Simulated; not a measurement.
# Yb3Bi6Mg6, r2SCAN: a self-consistent calculation at fixed positions

Program: an electronic-structure code (development build), plane waves with its own PAW datasets. The cell is a slab in vacuum. It was generated, and needn't be a real material.

## Input

Lengths are in Å, energies in eV and positions fractional. Keys for the starting density, mixing and convergence are left out.

```yaml
crystal:
  lattice:
    - [7.895137, 0.0, 0.0]
    - [0.115245, 4.756692, 0.0]
    - [0.0, 0.0, 27.95454164]
  atoms:
    - { symbol: Yb, position: [0.001907, 0.219865, 0.35339832] }
    - { symbol: Yb, position: [0.008745, 0.719735, 0.50447512] }
    - { symbol: Yb, position: [0.02087, 0.302949, 0.63866379] }
    - { symbol: Bi, position: [0.241341, 0.704414, 0.30406508] }
    - { symbol: Bi, position: [0.250544, 0.265361, 0.44926572] }
    - { symbol: Bi, position: [0.246492, 0.784531, 0.60285753] }
    - { symbol: Bi, position: [0.760325, 0.748317, 0.40439665] }
    - { symbol: Bi, position: [0.747251, 0.272313, 0.55623498] }
    - { symbol: Bi, position: [0.766257, 0.790389, 0.69593492] }
    - { symbol: Mg, position: [0.617039, 0.804908, 0.31013466] }
    - { symbol: Mg, position: [0.656675, 0.25905, 0.44856765] }
    - { symbol: Mg, position: [0.643379, 0.782775, 0.59851953] }
    - { symbol: Mg, position: [0.381761, 0.772407, 0.40666159] }
    - { symbol: Mg, position: [0.390369, 0.286408, 0.54758466] }
    - { symbol: Mg, position: [0.389441, 0.760092, 0.69125922] }
kpoints:
  mp_grid: { grid: [3, 4, 1], shift: [0.5, 0.5, 0.0] }
magnetization:
  spin_polarized: false
scf:
  occupations: { method: cold, width: 0.0271 }
  lower_state_search: standard
hamiltonian:
  pseudopotentials: { kind: paw }
  xc: r2scan
efield:
  axis: 3
  dipole_correction: true
basis:
  ecutwfc: 500
```

## Result

- Free energy: -127445.9675 eV per cell, -8496.3978 eV per atom (its zero depends on the PAW datasets)
- Energy extrapolated to zero smearing: -127445.9675 eV per cell
- Valence electrons: 222
- k-points at the start of the run: 6
- Spin: not polarised

Electrons near each atom are the smooth valence density's integral over a sphere (radii in Å: Yb 1.40, Bi 1.40, Mg 1.40). The spheres may overlap, only waves up to 11 Å⁻¹ are summed, and the values aren't ionic charges.

| Atom | Electrons |
|---|---|
| Yb 1 | 21.94 |
| Yb 2 | 21.95 |
| Yb 3 | 21.97 |
| Bi 4 | 12.87 |
| Bi 5 | 13.04 |
| Bi 6 | 13.09 |
| Bi 7 | 13.08 |
| Bi 8 | 13.10 |
| Bi 9 | 12.86 |
| Mg 10 | 8.69 |
| Mg 11 | 8.83 |
| Mg 12 | 8.91 |
| Mg 13 | 8.84 |
| Mg 14 | 8.80 |
| Mg 15 | 8.74 |

Long-wave Fourier components of the smooth valence density, as its integral over the cell times exp(-iG·r), in electrons:

| h k l | d, Å | Re | Im |
|---|---|---|---|
| 0 0 1 | 27.954 | -158 | 1.03 |
| 0 0 2 | 13.977 | 30.9 | -2.76 |
| 0 0 3 | 9.318 | 45.4 | 4.34 |
| 1 0 0 | 7.893 | 30.9 | -1.38 |
| 1 0 1 | 7.596 | -33.3 | 0.31 |
| 1 0 -1 | 7.596 | -14.8 | 0.84 |
| 0 0 4 | 6.989 | -33.5 | -3.73 |
| 1 0 2 | 6.873 | 8.69 | -0.13 |
| 1 0 -2 | 6.873 | 4.49 | 2.13 |
| 1 0 3 | 6.023 | 21.6 | 2.07 |
| 1 0 -3 | 6.023 | 0.61 | -5.23 |
| 0 0 5 | 5.591 | -7.94 | -0.01 |
| 1 0 4 | 5.232 | -19.4 | -4.90 |
| 1 0 -4 | 5.232 | -6.42 | 4.76 |

This state isn't known to be the ground state.
